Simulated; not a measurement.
# Ga4Pt, a composed functional: a self-consistent calculation at fixed positions

Program: an electronic-structure code (development build), plane waves with its own PAW datasets. The cell is a known structure type with other elements put in, at an estimated volume. It was generated, and needn't be a real material.

## Input

Lengths are in Å, energies in eV and positions fractional. Keys for the starting density, mixing and convergence are left out.

```yaml
crystal:
  lattice:
    - [0.0, 4.106355, 0.0]
    - [4.106355, 0.0, 0.0]
    - [2.053178, 2.053178, -5.471257]
  atoms:
    - { symbol: Ga, position: [0.75, 0.25, 0.5] }
    - { symbol: Ga, position: [0.25, 0.75, 0.5] }
    - { symbol: Pt, position: [0.0, 0.0, 0.0] }
    - { symbol: Ga, position: [0.3888, 0.3888, 0.2224] }
    - { symbol: Ga, position: [0.6112, 0.6112, 0.7776] }
kpoints:
  mp_grid: { grid: [5, 5, 4], shift: [0.0, 0.0, 0.5] }
magnetization:
  spin_polarized: false
scf:
  occupations: { method: fermi_dirac }
  lower_state_search: "off"
hamiltonian:
  pseudopotentials: { kind: paw }
  xc: { exchange: { rpbe: 0.57, slater: 0.43 }, correlation: vwn5 }
basis:
  ecutwfc: 420
```

## Result

- Free energy: -27556.8130 eV per cell, -5511.3626 eV per atom (its zero depends on the PAW datasets)
- Energy extrapolated to zero smearing: -27556.7773 eV per cell
- Valence electrons: 70
- k-points at the start of the run: 30
- Spin: not polarised

Electrons near each atom are the smooth valence density's integral over a sphere (radii in Å: Ga 1.40, Pt 1.40). The spheres may overlap, only waves up to 11 Å⁻¹ are summed, and the values aren't ionic charges.

| Atom | Electrons |
|---|---|
| Ga 1 | 12.05 |
| Ga 2 | 12.05 |
| Pt 3 | 16.79 |
| Ga 4 | 12.12 |
| Ga 5 | 12.12 |

Long-wave Fourier components of the smooth valence density, as its integral over the cell times exp(-iG·r), in electrons:

| h k l | d, Å | Re | Im |
|---|---|---|---|
| 0 0 1 | 5.471 | -3.46 | 0.00 |
| 0 1 0 | 3.845 | -2.46 | 0.00 |
| 0 1 1 | 3.845 | -2.46 | 0.00 |
| 1 0 0 | 3.845 | -2.46 | 0.00 |
| 1 0 1 | 3.845 | -2.46 | 0.00 |
| 1 1 1 | 2.904 | 10.6 | 0.00 |
| 1 -1 0 | 2.904 | 10.6 | 0.00 |
| 0 0 2 | 2.736 | 11.0 | 0.00 |
| 0 1 2 | 2.727 | 18.6 | 0.00 |
| 1 0 2 | 2.727 | 18.6 | 0.00 |
| 0 1 -1 | 2.727 | 18.5 | 0.00 |
| 1 0 -1 | 2.727 | 18.5 | 0.00 |
| 1 1 0 | 2.565 | 28.6 | 0.00 |
| 1 1 2 | 2.565 | 28.6 | 0.00 |

This state isn't known to be the ground state.
